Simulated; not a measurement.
# SeCs2Cl6, r2SCAN with spin-orbit coupling: a self-consistent calculation at fixed positions

Program: an electronic-structure code (development build), plane waves with its own PAW datasets. The cell is strained, with displaced atoms. It was generated, and needn't be a real material. It carries a charge of +1 e.

## Input

Lengths are in Å, energies in eV and positions fractional. Keys for the starting density, mixing and convergence are left out.

```yaml
crystal:
  lattice:
    - [0.109983, 4.856054, 5.042642]
    - [5.133909, 0.085708, 5.066917]
    - [5.262322, 5.008741, -0.042705]
  atoms:
    - { symbol: Se, position: [0.006381, 0.00056, 0.004617] }
    - { symbol: Cs, position: [0.234557, 0.234721, 0.257396] }
    - { symbol: Cs, position: [0.764284, 0.753276, 0.725731] }
    - { symbol: Cl, position: [0.78309, 0.232833, 0.217859] }
    - { symbol: Cl, position: [0.232215, 0.759797, 0.246753] }
    - { symbol: Cl, position: [0.243313, 0.776038, 0.755197] }
    - { symbol: Cl, position: [0.771666, 0.22384, 0.756955] }
    - { symbol: Cl, position: [0.235877, 0.21562, 0.769857] }
    - { symbol: Cl, position: [0.767925, 0.751556, 0.23431] }
kpoints:
  mp_grid: { grid: [3, 3, 3], shift: [0.0, 0.0, 0.5] }
magnetization:
  noncollinear: true
  spin_orbit: true
scf:
  occupations: { method: fermi_dirac }
hamiltonian:
  pseudopotentials: { kind: paw_fr }
  xc: r2scan
total_charge: 1
basis:
  ecutwfc: 500
```

## Result

- Free energy: -23334.7476 eV per cell, -2592.7497 eV per atom (its zero depends on the PAW datasets)
- Energy extrapolated to zero smearing: -23334.6768 eV per cell
- Valence electrons: 75
- k-points at the start of the run: 14
- Spin: spinor wavefunctions, with every site's spin moment under 0.01 μB

Electrons near each atom are the smooth valence density's integral over a sphere (radii in Å: Se 1.40, Cs 1.40, Cl 1.28). The spheres may overlap, only waves up to 11 Å⁻¹ are summed, and the values aren't ionic charges.

| Atom | Electrons |
|---|---|
| Se 1 | 15.00 |
| Cs 2 | 6.68 |
| Cs 3 | 6.68 |
| Cl 4 | 6.17 |
| Cl 5 | 6.16 |
| Cl 6 | 6.13 |
| Cl 7 | 6.14 |
| Cl 8 | 6.18 |
| Cl 9 | 6.11 |

Long-wave Fourier components of the smooth valence density, as the integral over the cell of the density times exp(-iG·r), in electrons:

| h k l | d, Å | Re | Im |
|---|---|---|---|
| 0 0 1 | 5.937 | 15.7 | -0.35 |
| 1 1 1 | 5.869 | 16.4 | -0.85 |
| 0 1 0 | 5.737 | 18.8 | 0.23 |
| 1 0 0 | 5.698 | 19.0 | -0.67 |
| 0 1 1 | 5.139 | 12.8 | -0.70 |
| 1 1 0 | 5.076 | 12.8 | -2.83 |
| 1 0 1 | 4.885 | 12.6 | -1.56 |
| 1 1 2 | 3.628 | 11.3 | -0.06 |
| 1 0 -1 | 3.617 | 11.5 | 0.85 |
| 1 2 1 | 3.606 | 11.6 | -0.23 |
| 0 1 -1 | 3.543 | 11.2 | -2.26 |
| 2 1 1 | 3.497 | 10.9 | -2.12 |
| 1 -1 0 | 3.459 | 11.3 | -0.67 |
| 0 1 2 | 3.130 | 9.53 | -0.89 |

This state isn't known to be the ground state.
